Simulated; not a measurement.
# Mg2NiCe, a composed functional: a self-consistent calculation at fixed positions

Program: an electronic-structure code (development build), plane waves with its own PAW datasets. The cell is a known structure type with other elements put in, then strained and with its atoms displaced. It was generated, and needn't be a real material.

## Input

Lengths are in Å, energies in eV and positions fractional. Keys for the starting density, mixing and convergence are left out.

```yaml
crystal:
  lattice:
    - [-0.00529, 3.621345, 3.58645]
    - [3.657398, -0.039682, 3.620843]
    - [3.590331, 3.58867, 0.027385]
  atoms:
    - { symbol: Mg, position: [0.221064, 0.267452, 0.27246] }
    - { symbol: Mg, position: [0.762859, 0.815609, 0.696008] }
    - { symbol: Ni, position: [0.460884, 0.538205, 0.473409] }
    - { symbol: Ce, position: [0.94079, 0.999749, 0.050047] }
kpoints:
  mp_grid: { grid: [4, 4, 5], shift: [0.0, 0.0, 0.0] }
magnetization:
  spin_polarized: false
scf:
  occupations: { method: tetrahedron }
  lower_state_search: "off"
hamiltonian:
  pseudopotentials: { kind: paw }
  xc: { exchange: { rpbe: 0.74, rpw86: 0.26 }, correlation: pbe }
basis:
  ecutwfc: 420
```

## Result

- Free energy: -16303.9641 eV per cell, -4075.9910 eV per atom (its zero depends on the PAW datasets)
- Valence electrons: 50
- k-points at the start of the run: 42
- Spin: not polarised

Electrons near each atom are the smooth valence density's integral over a sphere (radii in Å: Mg 1.40, Ni 1.38, Ce 1.40). The spheres may overlap, only waves up to 11 Å⁻¹ are summed, and the values aren't ionic charges.

| Atom | Electrons |
|---|---|
| Mg 1 | 8.95 |
| Mg 2 | 9.00 |
| Ni 3 | 17.11 |
| Ce 4 | 9.39 |

Long-wave Fourier components of the smooth valence density, as its integral over the cell times exp(-iG·r), in electrons:

| h k l | d, Å | Re | Im |
|---|---|---|---|
| 0 1 0 | 4.227 | -5.64 | 3.10 |
| 1 0 0 | 4.173 | -6.40 | -1.10 |
| 1 1 1 | 4.166 | -8.96 | -2.19 |
| 0 0 1 | 4.124 | -12.5 | -5.13 |
| 0 1 1 | 3.626 | 5.29 | -0.47 |
| 1 0 1 | 3.624 | 4.37 | 3.98 |
| 1 1 0 | 3.590 | 5.83 | 5.33 |
| 1 -1 0 | 2.589 | 26.8 | 11.1 |
| 1 2 1 | 2.573 | 27.8 | -5.32 |
| 0 1 -1 | 2.553 | 25.8 | -8.13 |
| 2 1 1 | 2.548 | 27.1 | 5.62 |
| 1 1 2 | 2.538 | 27.5 | 3.14 |
| 1 0 -1 | 2.529 | 26.9 | 2.43 |
| 0 2 1 | 2.207 | -9.21 | 3.07 |

This state isn't known to be the ground state.
